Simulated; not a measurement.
# BSc2Si2, a composed functional: a self-consistent calculation at fixed positions

Program: an electronic-structure code (development build), plane waves with its own PAW datasets. The cell is a known structure type with other elements put in, at an estimated volume, with no exact symmetry. It was generated, and needn't be a real material.

## Input

Lengths are in Å, energies in eV and positions fractional. Keys for the starting density, mixing and convergence are left out.

```yaml
crystal:
  lattice:
    - [-0.01173149, 3.72244348, -0.01741793]
    - [3.70965831, -0.01173149, -0.02142413]
    - [1.88334194, 1.88330669, -5.91709108]
  atoms:
    - { symbol: B, position: [0.984635, 0.016092, 0.001733] }
    - { symbol: Sc, position: [0.344726, 0.369283, 0.303775] }
    - { symbol: Sc, position: [0.671152, 0.66521, 0.697884] }
    - { symbol: Si, position: [0.164024, 0.152938, 0.707897] }
    - { symbol: Si, position: [0.866032, 0.854745, 0.260942] }
kpoints:
  mp_grid: { grid: [5, 5, 3], shift: [0.0, 0.0, 0.5] }
magnetization:
  spin_polarized: false
scf:
  occupations: { method: fermi_dirac }
  lower_state_search: "off"
hamiltonian:
  pseudopotentials: { kind: paw }
  xc: { exchange: { rpbe: 0.34, pbe: 0.66 }, correlation: pbe }
basis:
  ecutwfc: 420
```

## Result

- Free energy: -5702.1207 eV per cell, -1140.4241 eV per atom (its zero depends on the PAW datasets)
- Energy extrapolated to zero smearing: -5702.0856 eV per cell
- Valence electrons: 33
- k-points at the start of the run: 38
- Spin: not polarised

Electrons near each atom are the smooth valence density's integral over a sphere (radii in Å: B 1.15, Sc 1.40, Si 1.40). The spheres may overlap, only waves up to 11 Å⁻¹ are summed, and the values aren't ionic charges.

| Atom | Electrons |
|---|---|
| B 1 | 3.41 |
| Sc 2 | 9.79 |
| Sc 3 | 9.70 |
| Si 4 | 4.10 |
| Si 5 | 4.34 |

Long-wave Fourier components of the smooth valence density, as its integral over the cell times exp(-iG·r), in electrons:

| h k l | d, Å | Re | Im |
|---|---|---|---|
| 0 0 1 | 5.897 | -4.63 | -0.10 |
| 1 0 1 | 3.559 | -4.91 | 0.69 |
| 0 1 1 | 3.550 | -3.75 | 0.90 |
| 1 0 0 | 3.540 | -3.52 | 0.35 |
| 0 1 0 | 3.527 | -4.64 | 0.69 |
| 0 0 2 | 2.949 | -10.3 | -0.42 |
| 1 0 2 | 2.716 | 10.8 | -0.76 |
| 0 1 2 | 2.714 | 11.1 | -1.77 |
| 1 0 -1 | 2.690 | 11.1 | -0.06 |
| 0 1 -1 | 2.683 | 10.8 | -1.03 |
| 1 -1 0 | 2.636 | 13.7 | 0.77 |
| 1 1 1 | 2.619 | 13.5 | -1.84 |
| 1 -1 -1 | 2.408 | -3.45 | -0.02 |
| 1 1 2 | 2.407 | -1.88 | 0.40 |

This state isn't known to be the ground state.
